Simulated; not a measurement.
# In2Se4Tl2, r2SCAN: a self-consistent calculation at fixed positions

Program: an electronic-structure code (development build), plane waves with its own PAW datasets. The cell is strained, with displaced atoms. It was generated, and needn't be a real material.

## Input

Lengths are in Å, energies in eV and positions fractional. Keys for the starting density, mixing and convergence are left out.

```yaml
crystal:
  lattice:
    - [-4.091032, 4.073438, 3.375956]
    - [4.139338, -4.024491, 3.375199]
    - [4.032903, 3.966361, -3.31819]
  atoms:
    - { symbol: In, position: [0.758014, 0.228777, 0.423162] }
    - { symbol: In, position: [0.304949, 0.801946, 0.511668] }
    - { symbol: Se, position: [0.704419, 0.178957, 0.793129] }
    - { symbol: Se, position: [0.213265, 0.287805, 0.501866] }
    - { symbol: Se, position: [0.258263, 0.791381, 0.149578] }
    - { symbol: Se, position: [0.7887, 0.651589, 0.490436] }
    - { symbol: Tl, position: [0.251681, 0.263177, 0.050556] }
    - { symbol: Tl, position: [0.728185, 0.728315, 0.974149] }
kpoints:
  mp_grid: { grid: [4, 4, 3], shift: [0.5, 0.5, 0.5] }
magnetization:
  spin_polarized: false
scf:
  occupations: { method: methfessel_paxton, width: 0.0718 }
  lower_state_search: "off"
hamiltonian:
  pseudopotentials: { kind: paw }
  xc: r2scan
basis:
  ecutwfc: 500
```

## Result

- Free energy: -56056.4596 eV per cell, -7007.0574 eV per atom (its zero depends on the PAW datasets)
- Energy extrapolated to zero smearing: -56056.4596 eV per cell
- Valence electrons: 116
- k-points at the start of the run: 24
- Spin: not polarised

Electrons near each atom are the smooth valence density's integral over a sphere (radii in Å: In 1.40, Se 1.40, Tl 1.40). The spheres may overlap, only waves up to 11 Å⁻¹ are summed, and the values aren't ionic charges.

| Atom | Electrons |
|---|---|
| In 1 | 11.36 |
| In 2 | 11.62 |
| Se 3 | 15.17 |
| Se 4 | 14.90 |
| Se 5 | 15.17 |
| Se 6 | 14.93 |
| Tl 7 | 11.20 |
| Tl 8 | 11.17 |

Long-wave Fourier components of the smooth valence density, as the integral over the cell of the density times exp(-iG·r), in electrons:

| h k l | d, Å | Re | Im |
|---|---|---|---|
| 1 -1 0 | 5.772 | -6.14 | -2.11 |
| 0 0 1 | 5.689 | -16.0 | -4.24 |
| 0 1 0 | 5.241 | 0.74 | -1.84 |
| 1 0 0 | 5.207 | -2.59 | -0.10 |
| 1 0 -1 | 5.168 | 15.9 | 0.31 |
| 0 1 -1 | 5.133 | -5.18 | 3.39 |
| 1 -1 -1 | 4.085 | 8.00 | 2.10 |
| 1 -1 1 | 4.019 | 0.26 | 1.63 |
| 1 1 -1 | 3.375 | 12.7 | 9.57 |
| 1 -2 0 | 3.228 | -37.5 | 8.50 |
| 0 1 1 | 3.217 | 19.2 | 7.75 |
| 2 -1 -1 | 3.212 | -32.8 | 3.84 |
| 2 -1 0 | 3.204 | 17.7 | -4.02 |
| 1 0 1 | 3.192 | -23.5 | -6.42 |

This state isn't known to be the ground state.
